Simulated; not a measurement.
# N2C2H5, a composed functional: a self-consistent calculation at fixed positions

Program: an electronic-structure code (development build), plane waves with its own PAW datasets. The system is an isolated atom, molecule or cluster in a periodic box.

## Input

Lengths are in Å, energies in eV and positions fractional. Keys for the starting density, mixing and convergence are left out.

```yaml
crystal:
  lattice:
    - [11.083673, 0.0, 0.0]
    - [0.0, 11.703693, 0.0]
    - [0.0, 0.0, 10.441152]
  atoms:
    - { symbol: "N", position: [0.601450089, 0.48148995, 0.610808958] }
    - { symbol: C, position: [0.5109141, 0.505634534, 0.533035478] }
    - { symbol: "N", position: [0.48889777, 0.627618041, 0.507052907], spin: 1.0 }
    - { symbol: C, position: [0.442196274, 0.418597335, 0.454738483] }
    - { symbol: H, position: [0.621470609, 0.392392544, 0.625634542] }
    - { symbol: H, position: [0.402361416, 0.642545739, 0.556317191] }
    - { symbol: H, position: [0.399164592, 0.450937994, 0.374365458] }
    - { symbol: H, position: [0.378529391, 0.385869107, 0.51840264] }
    - { symbol: H, position: [0.514062185, 0.357454261, 0.428925753] }
kpoints:
  mp_grid: { grid: [1, 1, 1], shift: [0.0, 0.0, 0.0] }
magnetization:
  spin_polarized: true
scf:
  occupations: { method: fermi_dirac }
hamiltonian:
  pseudopotentials: { kind: paw }
  xc: { exchange: r2scan, correlation: pbesol }
basis:
  ecutwfc: 500
```

## Result

- Free energy: -1355.6627 eV per cell, -150.6292 eV per atom (its zero depends on the PAW datasets)
- Energy extrapolated to zero smearing: -1355.6627 eV per cell
- Valence electrons: 23
- k-points at the start of the run: 1
- Spin: collinear
- Total spin moment of the cell: about 1.0 μB

Electrons near each atom are the smooth valence density's integral over a sphere (radii in Å: N 1.02, C 1.06, H 0.66). The spheres may overlap, only waves up to 11 Å⁻¹ are summed, and the values aren't ionic charges. The spin moments are the program's own, from other spheres that don't overlap.

| Atom | Electrons | Spin moment, μB |
|---|---|---|
| N 1 | 5.28 | 0.02 |
| C 2 | 4.75 | -0.02 |
| N 3 | 4.91 | 0.30 |
| C 4 | 4.77 | 0.01 |
| H 5 | 0.86 | 0.00 |
| H 6 | 0.83 | -0.01 |
| H 7 | 0.95 | 0.00 |
| H 8 | 0.94 | 0.00 |
| H 9 | 0.86 | 0.00 |

Long-wave Fourier components of the smooth valence density, as its integral over the cell times exp(-iG·r), in electrons:

| h k l | d, Å | Re | Im |
|---|---|---|---|
| 0 1 0 | 11.704 | -19.1 | -0.18 |
| 1 0 0 | 11.084 | -20.1 | 0.67 |
| 0 0 1 | 10.441 | -20.0 | 3.10 |
| 1 1 0 | 8.048 | 16.6 | -1.37 |
| 1 -1 0 | 8.048 | 16.5 | -0.82 |
| 0 1 1 | 7.791 | 15.8 | -3.28 |
| 0 1 -1 | 7.791 | 17.0 | 2.75 |
| 1 0 1 | 7.600 | 14.7 | -2.29 |
| 1 0 -1 | 7.600 | 20.4 | 2.33 |
| 1 1 1 | 6.374 | -10.9 | 4.09 |
| 1 1 -1 | 6.374 | -17.6 | -2.00 |
| 1 -1 1 | 6.374 | -12.4 | 1.34 |
| 1 -1 -1 | 6.374 | -16.5 | -1.72 |
| 0 2 0 | 5.852 | 10.2 | 1.42 |

This state isn't known to be the ground state.
